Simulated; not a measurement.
# I3Nb4Se4, r2SCAN: a self-consistent calculation at fixed positions

Program: an electronic-structure code (development build), plane waves with its own PAW datasets. The system is an isolated atom, molecule or cluster in a periodic box.

## Input

Lengths are in Å, energies in eV and positions fractional. Keys for the starting density, mixing and convergence are left out.

```yaml
crystal:
  lattice:
    - [15.900657, 0.0, 0.0]
    - [0.0, 15.900657, 0.0]
    - [0.0, 0.0, 15.900657]
  atoms:
    - { symbol: I, position: [0.314821676, 0.481014208, 0.481014208] }
    - { symbol: I, position: [0.481014208, 0.481014208, 0.314821676] }
    - { symbol: I, position: [0.481014208, 0.314821676, 0.481014208] }
    - { symbol: Nb, position: [0.5, 0.5, 0.5], spin: 1 }
    - { symbol: Nb, position: [0.5, 0.630092786, 0.630092786], spin: 1 }
    - { symbol: Nb, position: [0.630092786, 0.630092786, 0.5], spin: 1 }
    - { symbol: Nb, position: [0.630092786, 0.5, 0.630092786], spin: 1 }
    - { symbol: Se, position: [0.654359838, 0.654359838, 0.654359838] }
    - { symbol: Se, position: [0.654359838, 0.475732949, 0.475732949] }
    - { symbol: Se, position: [0.475732949, 0.475732949, 0.654359838] }
    - { symbol: Se, position: [0.475732949, 0.654359838, 0.475732949] }
kpoints:
  mp_grid: { grid: [1, 1, 1], shift: [0.0, 0.0, 0.0] }
magnetization:
  spin_polarized: true
scf:
  occupations: { method: fermi_dirac }
hamiltonian:
  pseudopotentials: { kind: paw }
  xc: r2scan
total_charge: -1
basis:
  ecutwfc: 500
```

## Result

- Free energy: -62754.9996 eV per cell, -5705.0000 eV per atom (its zero depends on the PAW datasets)
- Energy extrapolated to zero smearing: -62754.8836 eV per cell
- Valence electrons: 168
- k-points at the start of the run: 1
- Spin: collinear
- Total spin moment of the cell: about 2.0 μB

Electrons near each atom are the smooth valence density's integral over a sphere (radii in Å: I 1.40, Nb 1.40, Se 1.40). The spheres may overlap, only waves up to 11 Å⁻¹ are summed, and the values aren't ionic charges. The spin moments are the program's own, from other spheres that don't overlap.

| Atom | Electrons | Spin moment, μB |
|---|---|---|
| I 1 | 15.10 | 0.00 |
| I 2 | 15.10 | 0.00 |
| I 3 | 15.10 | 0.00 |
| Nb 4 | 11.37 | -0.09 |
| Nb 5 | 11.47 | 0.43 |
| Nb 6 | 11.47 | 0.43 |
| Nb 7 | 11.47 | 0.43 |
| Se 8 | 15.28 | 0.01 |
| Se 9 | 15.25 | 0.01 |
| Se 10 | 15.25 | 0.01 |
| Se 11 | 15.25 | 0.01 |

Long-wave Fourier components of the smooth valence density, as its integral over the cell times exp(-iG·r), in electrons:

| h k l | d, Å | Re | Im |
|---|---|---|---|
| 0 0 1 | 15.901 | -132 | 20.0 |
| 0 1 0 | 15.901 | -132 | 20.0 |
| 1 0 0 | 15.901 | -132 | 20.0 |
| 0 1 1 | 11.243 | 84.1 | -26.8 |
| 0 1 -1 | 11.243 | 119 | 0.00 |
| 1 0 1 | 11.243 | 84.1 | -26.8 |
| 1 0 -1 | 11.243 | 119 | 0.00 |
| 1 1 0 | 11.243 | 84.1 | -26.8 |
| 1 -1 0 | 11.243 | 119 | 0.00 |
| 1 1 1 | 9.180 | -39.1 | 19.3 |
| 1 1 -1 | 9.180 | -87.8 | 18.6 |
| 1 -1 1 | 9.180 | -87.8 | 18.6 |
| 1 -1 -1 | 9.180 | -87.8 | -18.6 |
| 0 0 2 | 7.950 | 59.5 | -23.4 |

This state isn't known to be the ground state.
